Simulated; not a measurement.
# CuTi3O12Ca4, r2SCAN: a self-consistent calculation at fixed positions

Program: an electronic-structure code (development build), plane waves with its own PAW datasets. The cell is a crystal's, with a point defect. It was generated, and needn't be a real material.

## Input

Lengths are in Å, energies in eV and positions fractional. Keys for the starting density, mixing and convergence are left out.

```yaml
crystal:
  lattice:
    - [3.82160573, 3.82160573, 0.0]
    - [-3.82160573, 3.82160573, 0.0]
    - [0.0, 0.0, 7.64321145]
  atoms:
    - { symbol: Cu, position: [0.0, 0.0, 0.0] }
    - { symbol: Ti, position: [0.0, 0.0, 0.5] }
    - { symbol: Ti, position: [0.5, 0.5, 0.0] }
    - { symbol: Ti, position: [0.5, 0.5, 0.5] }
    - { symbol: O, position: [0.25, 0.75, 0.0] }
    - { symbol: O, position: [0.25, 0.75, 0.5] }
    - { symbol: O, position: [0.75, 0.25, 0.0] }
    - { symbol: O, position: [0.75, 0.25, 0.5] }
    - { symbol: O, position: [0.25, 0.25, 0.0] }
    - { symbol: O, position: [0.25, 0.25, 0.5] }
    - { symbol: O, position: [0.75, 0.75, 0.0] }
    - { symbol: O, position: [0.75, 0.75, 0.5] }
    - { symbol: O, position: [0.0, 0.0, 0.25] }
    - { symbol: O, position: [0.0, 0.0, 0.75] }
    - { symbol: O, position: [0.5, 0.5, 0.25] }
    - { symbol: O, position: [0.5, 0.5, 0.75] }
    - { symbol: Ca, position: [0.5, 0.0, 0.25] }
    - { symbol: Ca, position: [0.5, 0.0, 0.75] }
    - { symbol: Ca, position: [0.0, 0.5, 0.25] }
    - { symbol: Ca, position: [0.0, 0.5, 0.75] }
kpoints:
  mp_grid: { grid: [4, 4, 3], shift: [0.0, 0.0, 0.0] }
magnetization:
  spin_polarized: true
  initial_magnetization: 2.0
scf:
  occupations: { method: fermi_dirac, width: 0.0428 }
hamiltonian:
  pseudopotentials: { kind: paw }
  xc: r2scan
basis:
  ecutwfc: 500
total_charge: -1
```

## Result

- Free energy: -28270.9325 eV per cell, -1413.5466 eV per atom (its zero depends on the PAW datasets)
- Energy extrapolated to zero smearing: -28270.9322 eV per cell
- Valence electrons: 168
- k-points at the start of the run: 12
- Spin: collinear
- Total spin moment of the cell: about 1.9 μB

Electrons near each atom are the smooth valence density's integral over a sphere (radii in Å: Cu 1.40, Ti 1.40, O 0.95, Ca 1.40). The spheres may overlap, only waves up to 11 Å⁻¹ are summed, and the values aren't ionic charges. The spin moments are the program's own, from other spheres that don't overlap.

| Atom | Electrons | Spin moment, μB |
|---|---|---|
| Cu 1 | 19.88 | 1.08 |
| Ti 2 | 12.46 | 0.02 |
| Ti 3 | 12.43 | 0.04 |
| Ti 4 | 12.52 | 0.00 |
| O 5 | 5.77 | 0.14 |
| O 6 | 5.82 | 0.00 |
| O 7 | 5.77 | 0.14 |
| O 8 | 5.82 | 0.00 |
| O 9 | 5.77 | 0.14 |
| O 10 | 5.82 | 0.00 |
| O 11 | 5.77 | 0.14 |
| O 12 | 5.82 | 0.00 |
| O 13 | 5.77 | 0.13 |
| O 14 | 5.77 | 0.13 |
| O 15 | 5.82 | 0.00 |
| O 16 | 5.82 | 0.00 |
| Ca 17 | 8.37 | 0.00 |
| Ca 18 | 8.37 | 0.00 |
| Ca 19 | 8.37 | 0.00 |
| Ca 20 | 8.37 | 0.00 |

Long-wave Fourier components of the smooth valence density, as its integral over the cell times exp(-iG·r), in electrons:

| h k l | d, Å | Re | Im |
|---|---|---|---|
| 0 0 1 | 7.643 | 7.28 | 0.00 |
| 0 1 0 | 5.405 | 7.26 | 0.00 |
| 1 0 0 | 5.405 | 7.26 | 0.00 |
| 0 1 1 | 4.413 | 7.26 | 0.00 |
| 0 1 -1 | 4.413 | 7.26 | 0.00 |
| 1 0 1 | 4.413 | 7.26 | 0.00 |
| 1 0 -1 | 4.413 | 7.26 | 0.00 |
| 1 1 0 | 3.822 | 34.8 | 0.00 |
| 1 -1 0 | 3.822 | 34.8 | 0.00 |
| 0 0 2 | 3.822 | 34.9 | 0.00 |
| 1 1 1 | 3.418 | 7.18 | 0.00 |
| 1 1 -1 | 3.418 | 7.18 | 0.00 |
| 1 -1 1 | 3.418 | 7.18 | 0.00 |
| 1 -1 -1 | 3.418 | 7.18 | 0.00 |

This state isn't known to be the ground state.
